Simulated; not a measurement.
# AuHgCl6Cs2, r2SCAN: a self-consistent calculation at fixed positions

Program: an electronic-structure code (development build), plane waves with its own PAW datasets. The cell is a known structure type with other elements put in, then strained and with its atoms displaced. It was generated, and needn't be a real material.

## Input

Lengths are in Å, energies in eV and positions fractional. Keys for the starting density, mixing and convergence are left out.

```yaml
crystal:
  lattice:
    - [0.083577, 7.483678, -0.044345]
    - [7.661336, 0.083577, 0.039817]
    - [3.843328, 3.816069, -5.693954]
  atoms:
    - { symbol: Au, position: [0.031114, 0.991014, 0.98264] }
    - { symbol: Hg, position: [0.495655, 0.507847, 0.01365] }
    - { symbol: Cl, position: [0.300712, 0.282325, 0.420198] }
    - { symbol: Cl, position: [0.761268, 0.697687, 0.556809] }
    - { symbol: Cs, position: [0.738455, 0.244028, 0.504354] }
    - { symbol: Cs, position: [0.246434, 0.771652, 0.496853] }
    - { symbol: Cl, position: [0.219691, 0.186242, 0.011243] }
    - { symbol: Cl, position: [0.258657, 0.802735, 0.974131] }
    - { symbol: Cl, position: [0.785838, 0.798157, 0.965175] }
    - { symbol: Cl, position: [0.782808, 0.227084, 0.994598] }
kpoints:
  mp_grid: { grid: [3, 3, 3], shift: [0.5, 0.0, 0.0] }
magnetization:
  spin_polarized: false
scf:
  occupations: { method: fermi_dirac, width: 0.1234 }
  lower_state_search: "off"
hamiltonian:
  pseudopotentials: { kind: paw }
  xc: r2scan
basis:
  ecutwfc: 500
```

## Result

- Free energy: -44876.6820 eV per cell, -4487.6682 eV per atom (its zero depends on the PAW datasets)
- Energy extrapolated to zero smearing: -44876.6171 eV per cell
- Valence electrons: 99
- k-points at the start of the run: 14
- Spin: not polarised

Electrons near each atom are the smooth valence density's integral over a sphere (radii in Å: Au 1.40, Hg 1.40, Cl 1.28, Cs 1.40). The spheres may overlap, only waves up to 11 Å⁻¹ are summed, and the values aren't ionic charges.

| Atom | Electrons |
|---|---|
| Au 1 | 17.97 |
| Hg 2 | 18.46 |
| Cl 3 | 6.24 |
| Cl 4 | 6.16 |
| Cs 5 | 6.67 |
| Cs 6 | 6.67 |
| Cl 7 | 6.30 |
| Cl 8 | 6.35 |
| Cl 9 | 6.21 |
| Cl 10 | 6.18 |

Long-wave Fourier components of the smooth valence density, as its integral over the cell times exp(-iG·r), in electrons:

| h k l | d, Å | Re | Im |
|---|---|---|---|
| 0 1 0 | 6.386 | 4.14 | 1.49 |
| 0 1 1 | 6.324 | 0.83 | 5.10 |
| 1 0 1 | 6.286 | -2.07 | 0.07 |
| 1 0 0 | 6.219 | 0.43 | -3.46 |
| 0 0 1 | 5.691 | 33.2 | 1.61 |
| 1 1 1 | 5.412 | 33.0 | -5.45 |
| 1 -1 0 | 5.294 | 31.5 | -7.05 |
| 1 1 2 | 3.924 | 29.5 | -3.83 |
| 1 1 0 | 3.920 | 30.1 | -3.43 |
| 1 -1 1 | 3.907 | 30.0 | -0.30 |
| 1 -1 -1 | 3.846 | 28.0 | 1.18 |
| 0 2 1 | 3.830 | 29.3 | 0.65 |
| 2 0 1 | 3.741 | 27.0 | -5.14 |
| 0 1 -1 | 3.414 | 9.99 | -1.77 |

This state isn't known to be the ground state.
